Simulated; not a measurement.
# Zn2Cr4S7, PBE: a self-consistent calculation at fixed positions

Program: an electronic-structure code (development build), plane waves with its own PAW datasets. The cell is a crystal's, with a point defect. It was generated, and needn't be a real material.

## Input

Lengths are in Å, energies in eV and positions fractional. Keys for the starting density, mixing and convergence are left out.

```yaml
crystal:
  lattice:
    - [0.056625, 4.828942, 4.988787]
    - [4.796279, -0.053601, 5.099012]
    - [4.667817, 4.810705, 0.074862]
  atoms:
    - { symbol: Zn, position: [0.999352, 0.010016, 0.978223] }
    - { symbol: Zn, position: [0.247989, 0.25449, 0.258476] }
    - { symbol: Cr, position: [0.629707, 0.627001, 0.620312] }
    - { symbol: Cr, position: [0.121476, 0.641524, 0.621461] }
    - { symbol: Cr, position: [0.626175, 0.624798, 0.119691] }
    - { symbol: Cr, position: [0.63243, 0.125658, 0.621209] }
    - { symbol: S, position: [0.38537, 0.385188, 0.379048] }
    - { symbol: S, position: [0.39652, 0.870045, 0.867896] }
    - { symbol: S, position: [0.378813, 0.392489, 0.840871] }
    - { symbol: S, position: [0.852717, 0.375242, 0.384555] }
    - { symbol: S, position: [0.877108, 0.855847, 0.862003] }
    - { symbol: S, position: [0.388446, 0.855873, 0.38027] }
    - { symbol: S, position: [0.870206, 0.875121, 0.40105] }
kpoints:
  mp_grid: { grid: [3, 3, 3], shift: [0.0, 0.5, 0.5] }
magnetization:
  spin_polarized: false
scf:
  occupations: { method: fermi_dirac }
  lower_state_search: "off"
hamiltonian:
  pseudopotentials: { kind: paw }
  xc: pbe
basis:
  ecutwfc: 420
```

## Result

- Free energy: -26466.6543 eV per cell, -2035.8965 eV per atom (its zero depends on the PAW datasets)
- Energy extrapolated to zero smearing: -26466.3185 eV per cell
- Valence electrons: 122
- k-points at the start of the run: 14
- Spin: not polarised

Electrons near each atom are the smooth valence density's integral over a sphere (radii in Å: Zn 1.40, Cr 1.40, S 1.32). The spheres may overlap, only waves up to 11 Å⁻¹ are summed, and the values aren't ionic charges.

| Atom | Electrons |
|---|---|
| Zn 1 | 11.45 |
| Zn 2 | 11.77 |
| Cr 3 | 13.46 |
| Cr 4 | 13.74 |
| Cr 5 | 13.43 |
| Cr 6 | 13.72 |
| S 7 | 5.54 |
| S 8 | 5.53 |
| S 9 | 5.52 |
| S 10 | 5.57 |
| S 11 | 5.64 |
| S 12 | 5.49 |
| S 13 | 5.55 |

Long-wave Fourier components of the smooth valence density, as its integral over the cell times exp(-iG·r), in electrons:

| h k l | d, Å | Re | Im |
|---|---|---|---|
| 0 1 0 | 5.710 | -4.23 | 11.9 |
| 1 1 1 | 5.625 | -12.1 | -4.51 |
| 1 0 0 | 5.541 | -10.5 | 5.85 |
| 0 0 1 | 5.510 | -13.1 | 6.47 |
| 1 1 0 | 5.004 | 1.81 | 3.99 |
| 1 0 1 | 4.846 | -0.41 | -2.50 |
| 0 1 1 | 4.701 | -1.84 | 5.87 |
| 1 2 1 | 3.493 | 21.3 | -2.62 |
| 0 1 -1 | 3.493 | 21.3 | -2.51 |
| 2 1 1 | 3.469 | 14.8 | 0.12 |
| 1 -1 0 | 3.400 | 21.1 | 0.57 |
| 1 0 -1 | 3.363 | 14.6 | -2.01 |
| 1 1 2 | 3.349 | 14.7 | -0.74 |
| 1 2 0 | 3.034 | 22.2 | 18.1 |

This state isn't known to be the ground state.
